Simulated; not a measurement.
# Zr6Bi6, r2SCAN: a self-consistent calculation at fixed positions

Program: an electronic-structure code (development build), plane waves with its own PAW datasets. The cell is disordered. It was generated, and needn't be a real material.

## Input

Lengths are in Å, energies in eV and positions fractional. Keys for the starting density, mixing and convergence are left out.

```yaml
crystal:
  lattice:
    - [6.435451, 1.391893, -0.068183]
    - [-1.007485, 6.615424, 1.205526]
    - [1.059111, -0.598659, 6.826224]
  atoms:
    - { symbol: Zr, position: [0.318823, 0.760338, 0.917041] }
    - { symbol: Zr, position: [0.108422, 0.509652, 0.639437] }
    - { symbol: Zr, position: [0.69845, 0.761889, 0.594439] }
    - { symbol: Zr, position: [0.517497, 0.457576, 0.315282] }
    - { symbol: Zr, position: [0.006407, 0.128814, 0.909388] }
    - { symbol: Zr, position: [0.877605, 0.177489, 0.474231] }
    - { symbol: Bi, position: [0.639157, 0.40587, 0.890036] }
    - { symbol: Bi, position: [0.585241, 0.049775, 0.127799] }
    - { symbol: Bi, position: [0.437865, 0.170696, 0.658113] }
    - { symbol: Bi, position: [0.113833, 0.433838, 0.165021] }
    - { symbol: Bi, position: [0.849373, 0.726502, 0.005247] }
    - { symbol: Bi, position: [0.097791, 0.817617, 0.312475] }
kpoints:
  mp_grid: { grid: [3, 3, 3], shift: [0.0, 0.0, 0.5] }
magnetization:
  spin_polarized: false
scf:
  occupations: { method: fermi_dirac, width: 0.0717 }
  lower_state_search: "off"
hamiltonian:
  pseudopotentials: { kind: paw }
  xc: r2scan
basis:
  ecutwfc: 500
```

## Result

- Free energy: -99631.3537 eV per cell, -8302.6128 eV per atom (its zero depends on the PAW datasets)
- Energy extrapolated to zero smearing: -99631.2391 eV per cell
- Valence electrons: 162
- k-points at the start of the run: 14
- Spin: not polarised

Electrons near each atom are the smooth valence density's integral over a sphere (radii in Å: Zr 1.40, Bi 1.40). The spheres may overlap, only waves up to 11 Å⁻¹ are summed, and the values aren't ionic charges.

| Atom | Electrons |
|---|---|
| Zr 1 | 10.05 |
| Zr 2 | 10.03 |
| Zr 3 | 9.97 |
| Zr 4 | 9.99 |
| Zr 5 | 10.06 |
| Zr 6 | 9.99 |
| Bi 7 | 13.15 |
| Bi 8 | 13.01 |
| Bi 9 | 13.04 |
| Bi 10 | 13.13 |
| Bi 11 | 13.16 |
| Bi 12 | 13.07 |

Long-wave Fourier components of the smooth valence density, as its integral over the cell times exp(-iG·r), in electrons:

| h k l | d, Å | Re | Im |
|---|---|---|---|
| 0 0 1 | 6.870 | 14.8 | -0.55 |
| 0 1 0 | 6.775 | -7.71 | -1.49 |
| 1 0 0 | 6.528 | 4.24 | 7.84 |
| 1 0 1 | 5.036 | -4.24 | -5.10 |
| 0 1 1 | 4.979 | 5.12 | 6.34 |
| 1 1 0 | 4.826 | -1.02 | 18.2 |
| 0 1 -1 | 4.682 | -7.28 | 6.60 |
| 1 -1 0 | 4.585 | -5.38 | -5.80 |
| 1 0 -1 | 4.477 | 4.34 | 12.6 |
| 1 1 1 | 4.216 | 12.5 | -10.0 |
| 1 -1 1 | 3.888 | 0.42 | 0.72 |
| 1 -1 -1 | 3.744 | -7.32 | -8.02 |
| 1 1 -1 | 3.727 | -12.0 | 1.59 |
| 0 0 2 | 3.435 | 5.39 | -4.51 |

This state isn't known to be the ground state.
